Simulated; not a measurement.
# AlSm3, a composed functional: a self-consistent calculation at fixed positions

Program: an electronic-structure code (development build), plane waves with its own PAW datasets. The cell is a known structure type with other elements put in, at an estimated volume. It was generated, and needn't be a real material.

## Input

Lengths are in Å, energies in eV and positions fractional. Keys for the starting density, mixing and convergence are left out.

```yaml
crystal:
  lattice:
    - [5.158738, 0.0, 0.0]
    - [0.0, 5.158738, 0.0]
    - [0.0, 0.0, 4.503445]
  atoms:
    - { symbol: Al, position: [0.0, 0.0, 0.0] }
    - { symbol: Sm, position: [0.5, 0.5, 0.0] }
    - { symbol: Sm, position: [0.0, 0.5, 0.5] }
    - { symbol: Sm, position: [0.5, 0.0, 0.5] }
kpoints:
  mp_grid: { grid: [4, 4, 4], shift: [0.5, 0.5, 0.5] }
magnetization:
  spin_polarized: false
scf:
  occupations: { method: gaussian, width: 0.0102 }
  lower_state_search: "off"
hamiltonian:
  pseudopotentials: { kind: paw }
  xc:
    exchange: { pbe: { weight: 1.0, kappa: 0.837, mu: 0.1775 } }
    correlation: lyp
basis:
  ecutwfc: 420
```

## Result

- Free energy: -25087.9815 eV per cell, -6271.9954 eV per atom (its zero depends on the PAW datasets)
- Energy extrapolated to zero smearing: -25087.9799 eV per cell
- Valence electrons: 51
- k-points at the start of the run: 6
- Spin: not polarised

Electrons near each atom are the smooth valence density's integral over a sphere (radii in Å: Al 1.40, Sm 1.40). The spheres may overlap, only waves up to 11 Å⁻¹ are summed, and the values aren't ionic charges.

| Atom | Electrons |
|---|---|
| Al 1 | 1.88 |
| Sm 2 | 13.78 |
| Sm 3 | 13.74 |
| Sm 4 | 13.74 |

Long-wave Fourier components of the smooth valence density, as its integral over the cell times exp(-iG·r), in electrons:

| h k l | d, Å | Re | Im |
|---|---|---|---|
| 0 1 0 | 5.159 | -10.8 | 0.00 |
| 1 0 0 | 5.159 | -10.8 | 0.00 |
| 0 0 1 | 4.503 | -10.2 | 0.00 |
| 1 1 0 | 3.648 | -9.15 | 0.00 |
| 1 -1 0 | 3.648 | -9.15 | 0.00 |
| 0 1 1 | 3.393 | -8.76 | 0.00 |
| 0 1 -1 | 3.393 | -8.76 | 0.00 |
| 1 0 1 | 3.393 | -8.76 | 0.00 |
| 1 0 -1 | 3.393 | -8.76 | 0.00 |
| 1 1 1 | 2.835 | 24.8 | 0.00 |
| 1 1 -1 | 2.835 | 24.8 | 0.00 |
| 1 -1 1 | 2.835 | 24.8 | 0.00 |
| 1 -1 -1 | 2.835 | 24.8 | 0.00 |
| 0 2 0 | 2.579 | 22.3 | 0.00 |

A later search on this cell and these settings reached a state 23 meV per atom lower, so the state above isn't the ground state.
